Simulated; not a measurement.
# PrO2, r2SCAN +U with spin-orbit coupling: a self-consistent calculation at fixed positions

Program: an electronic-structure code (development build), plane waves with its own PAW datasets. The cell is a known structure type with other elements put in, at an estimated volume. It was generated, and needn't be a real material.

## Input

Lengths are in Å, energies in eV and positions fractional. Keys for the starting density, mixing and convergence are left out.

```yaml
crystal:
  lattice:
    - [0.0, 2.65022627, 2.65022627]
    - [2.65022627, 0.0, 2.65022627]
    - [2.65022627, 2.65022627, 0.0]
  atoms:
    - { symbol: Pr, position: [0.0, 0.0, 0.0] }
    - { symbol: O, position: [0.25, 0.25, 0.25] }
    - { symbol: O, position: [0.75, 0.75, 0.75] }
kpoints:
  mp_grid: { grid: [6, 6, 6], shift: [0.0, 0.0, 0.0] }
magnetization:
  noncollinear: true
  spin_orbit: true
scf:
  occupations: { method: fermi_dirac }
hamiltonian:
  pseudopotentials: { kind: paw_fr }
  xc: r2scan
  hubbard:
    projectors: all-electron-ortho-atomic
    sites: [{ species: Pr, l: f, u: 4.84, j: 0.43 }]
basis:
  ecutwfc: 500
```

## Result

- Free energy: -8072.1161 eV per cell, -2690.7054 eV per atom (its zero depends on the PAW datasets)
- Energy extrapolated to zero smearing: -8072.0755 eV per cell
- Valence electrons: 25
- k-points at the start of the run: 112 (the crystal's symmetry wasn't imposed)
- Spin: spinor wavefunctions, with every site's spin moment under 0.01 μB

Electrons near each atom are the smooth valence density's integral over a sphere (radii in Å: Pr 1.40, O 0.95). The spheres may overlap, only waves up to 11 Å⁻¹ are summed, and the values aren't ionic charges.

| Atom | Electrons |
|---|---|
| Pr 1 | 10.56 |
| O 2 | 5.78 |
| O 3 | 5.78 |

Eigenvalues of the Hubbard occupation matrices (spin and orbital together):

- Pr 1 4f: 0.03 0.03 0.03 0.03 0.03 0.03 0.04 0.04 0.05 0.05 0.14 0.14 0.64 0.64

Long-wave Fourier components of the smooth valence density, as its integral over the cell times exp(-iG·r), in electrons:

| h k l | d, Å | Re | Im |
|---|---|---|---|
| 0 0 1 | 3.060 | 5.68 | 0.00 |
| 0 1 0 | 3.060 | 5.67 | 0.00 |
| 1 0 0 | 3.060 | 5.67 | 0.00 |
| 1 1 1 | 3.060 | 5.68 | 0.00 |
| 0 1 1 | 2.650 | -3.86 | 0.00 |
| 1 0 1 | 2.650 | -3.86 | 0.00 |
| 1 1 0 | 2.650 | -3.87 | 0.00 |
| 0 1 -1 | 1.874 | 7.35 | 0.00 |
| 1 0 -1 | 1.874 | 7.35 | 0.00 |
| 1 1 2 | 1.874 | 7.36 | 0.00 |
| 1 2 1 | 1.874 | 7.35 | 0.00 |
| 1 -1 0 | 1.874 | 7.34 | 0.00 |
| 2 1 1 | 1.874 | 7.35 | 0.00 |
| 0 1 2 | 1.598 | 0.76 | 0.00 |

A later search on this cell and these settings reached a state 455 meV per atom lower, so the state above isn't the ground state. An open f shell has many self-consistent states, and a run often ends in a higher one.
